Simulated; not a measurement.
# WSr2O6Co, PBE: a self-consistent calculation at fixed positions

Program: an electronic-structure code (development build), plane waves with its own PAW datasets. The cell matches entry 1541622 of the Crystallography Open Database, at 1.044 times its volume per atom.

## Input

Lengths are in Å, energies in eV and positions fractional. Keys for the starting density, mixing and convergence are left out.

```yaml
crystal:
  lattice:
    - [0.0, 4.008671, 4.008671]
    - [4.008671, 0.0, 4.008671]
    - [4.008671, 4.008671, 0.0]
  atoms:
    - { symbol: W, position: [0.0, 0.0, 0.0] }
    - { symbol: Sr, position: [0.25, 0.25, 0.25] }
    - { symbol: Sr, position: [0.75, 0.75, 0.75] }
    - { symbol: O, position: [0.75, 0.25, 0.25] }
    - { symbol: O, position: [0.25, 0.75, 0.25] }
    - { symbol: O, position: [0.25, 0.75, 0.75] }
    - { symbol: O, position: [0.75, 0.25, 0.75] }
    - { symbol: O, position: [0.25, 0.25, 0.75] }
    - { symbol: O, position: [0.75, 0.75, 0.25] }
    - { symbol: Co, position: [0.5, 0.5, 0.5] }
kpoints:
  mp_grid: { grid: [4, 4, 4], shift: [0.0, 0.0, 0.0] }
magnetization:
  spin_polarized: false
scf:
  occupations: { method: fermi_dirac }
  lower_state_search: "off"
hamiltonian:
  pseudopotentials: { kind: paw }
  xc: pbe
basis:
  ecutwfc: 420
```

## Result

- Free energy: -26011.4172 eV per cell, -2601.1417 eV per atom (its zero depends on the PAW datasets)
- Energy extrapolated to zero smearing: -26011.3532 eV per cell
- Valence electrons: 87
- k-points at the start of the run: 8
- Spin: not polarised

Electrons near each atom are the smooth valence density's integral over a sphere (radii in Å: W 1.40, Sr 1.40, O 0.95, Co 1.39). The spheres may overlap, only waves up to 11 Å⁻¹ are summed, and the values aren't ionic charges.

| Atom | Electrons |
|---|---|
| W 1 | 12.85 |
| Sr 2 | 7.97 |
| Sr 3 | 7.97 |
| O 4 | 5.69 |
| O 5 | 5.69 |
| O 6 | 5.69 |
| O 7 | 5.69 |
| O 8 | 5.69 |
| O 9 | 5.69 |
| Co 10 | 17.07 |

Long-wave Fourier components of the smooth valence density, as its integral over the cell times exp(-iG·r), in electrons:

| h k l | d, Å | Re | Im |
|---|---|---|---|
| 0 0 1 | 4.629 | -4.52 | 0.00 |
| 0 1 0 | 4.629 | -4.52 | 0.00 |
| 1 0 0 | 4.629 | -4.52 | 0.00 |
| 1 1 1 | 4.629 | -4.52 | 0.00 |
| 0 1 1 | 4.009 | 21.3 | 0.00 |
| 1 0 1 | 4.009 | 21.3 | 0.00 |
| 1 1 0 | 4.009 | 21.3 | 0.00 |
| 0 1 -1 | 2.835 | 18.7 | 0.00 |
| 1 0 -1 | 2.835 | 18.7 | 0.00 |
| 1 1 2 | 2.835 | 18.7 | 0.00 |
| 1 -1 0 | 2.835 | 18.7 | 0.00 |
| 1 2 1 | 2.835 | 18.7 | 0.00 |
| 2 1 1 | 2.835 | 18.7 | 0.00 |
| 0 1 2 | 2.417 | -5.66 | 0.00 |

This state isn't known to be the ground state.
